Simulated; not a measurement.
# NbCrF6, PBE with spin-orbit coupling: a self-consistent calculation at fixed positions

Program: an electronic-structure code (development build), plane waves with its own PAW datasets. The cell matches entry 4030623 of the Crystallography Open Database, at 1.003 times its volume per atom.

## Input

Lengths are in Å, energies in eV and positions fractional. Keys for the starting density, mixing and convergence are left out.

```yaml
crystal:
  lattice:
    - [0.0, 5.545485, 0.0]
    - [5.545485, 0.0, 0.0]
    - [2.772743, 2.772743, -4.230532]
  atoms:
    - { symbol: Nb, position: [0.0, 0.0, 0.0], spin: 1, spin_axis: [0.48068, 0.48068, -0.73341] }
    - { symbol: Cr, position: [0.5, 0.5, 0.0], spin: -3, spin_axis: [0.48068, 0.48068, -0.73341] }
    - { symbol: F, position: [0.244, 0.244, 0.0] }
    - { symbol: F, position: [0.244, 0.756, 0.0] }
    - { symbol: F, position: [0.756, 0.756, 0.0] }
    - { symbol: F, position: [0.756, 0.244, 0.0] }
    - { symbol: F, position: [0.216, 0.216, 0.568] }
    - { symbol: F, position: [0.784, 0.784, 0.432] }
kpoints:
  mp_grid: { grid: [4, 4, 4], shift: [0.0, 0.0, 0.0] }
magnetization:
  noncollinear: true
  spin_orbit: true
scf:
  occupations: { method: cold, width: 0.0606 }
hamiltonian:
  pseudopotentials: { kind: paw_fr }
  xc: pbe
basis:
  ecutwfc: 420
```

## Result

- Free energy: -12785.4744 eV per cell, -1598.1843 eV per atom (its zero depends on the PAW datasets)
- Energy extrapolated to zero smearing: -12785.4730 eV per cell
- Valence electrons: 69
- k-points at the start of the run: 24
- Spin: spinor wavefunctions
- Total spin moment of the cell: about (-0.2, -0.2, 3.3) μB

Electrons near each atom are the smooth valence density's integral over a sphere (radii in Å: Nb 1.40, Cr 1.40, F 0.96). The spheres may overlap, only waves up to 11 Å⁻¹ are summed, and the values aren't ionic charges. The spin moments are the program's own, under a smooth weight round each atom that overlaps its neighbours', so an atom can show some of a neighbour's spin and they needn't add up to the total.

| Atom | Electrons | Spin moment (x, y, z), μB |
|---|---|---|
| Nb 1 | 12.78 | 0.01, 0.01, -0.44 |
| Cr 2 | 13.30 | -0.17, -0.17, 3.38 |
| F 3 | 6.79 | -0.01, -0.01, 0.07 |
| F 4 | 6.79 | -0.01, -0.01, 0.07 |
| F 5 | 6.79 | -0.01, -0.01, 0.07 |
| F 6 | 6.79 | -0.01, -0.01, 0.07 |
| F 7 | 6.79 | 0.00, 0.00, 0.06 |
| F 8 | 6.79 | 0.00, 0.00, 0.06 |

Long-wave Fourier components of the smooth valence density, as its integral over the cell times exp(-iG·r), in electrons:

| h k l | d, Å | Re | Im |
|---|---|---|---|
| 0 1 1 | 4.638 | 1.54 | 0.00 |
| 1 0 1 | 4.638 | 1.54 | 0.00 |
| 0 1 0 | 4.638 | 1.54 | 0.00 |
| 1 0 0 | 4.638 | 1.54 | 0.00 |
| 0 0 1 | 4.231 | 33.4 | 0.00 |
| 1 -1 0 | 3.921 | 31.3 | 0.00 |
| 1 1 1 | 3.921 | 31.3 | 0.00 |
| 1 1 2 | 2.876 | 5.80 | 0.00 |
| 1 -1 1 | 2.876 | 5.80 | 0.00 |
| 1 -1 -1 | 2.876 | 5.80 | 0.00 |
| 1 1 0 | 2.876 | 5.80 | 0.00 |
| 0 2 1 | 2.773 | 4.63 | 0.00 |
| 2 0 1 | 2.773 | 4.63 | 0.00 |
| 0 1 2 | 2.514 | -7.92 | 0.00 |

This state isn't known to be the ground state.
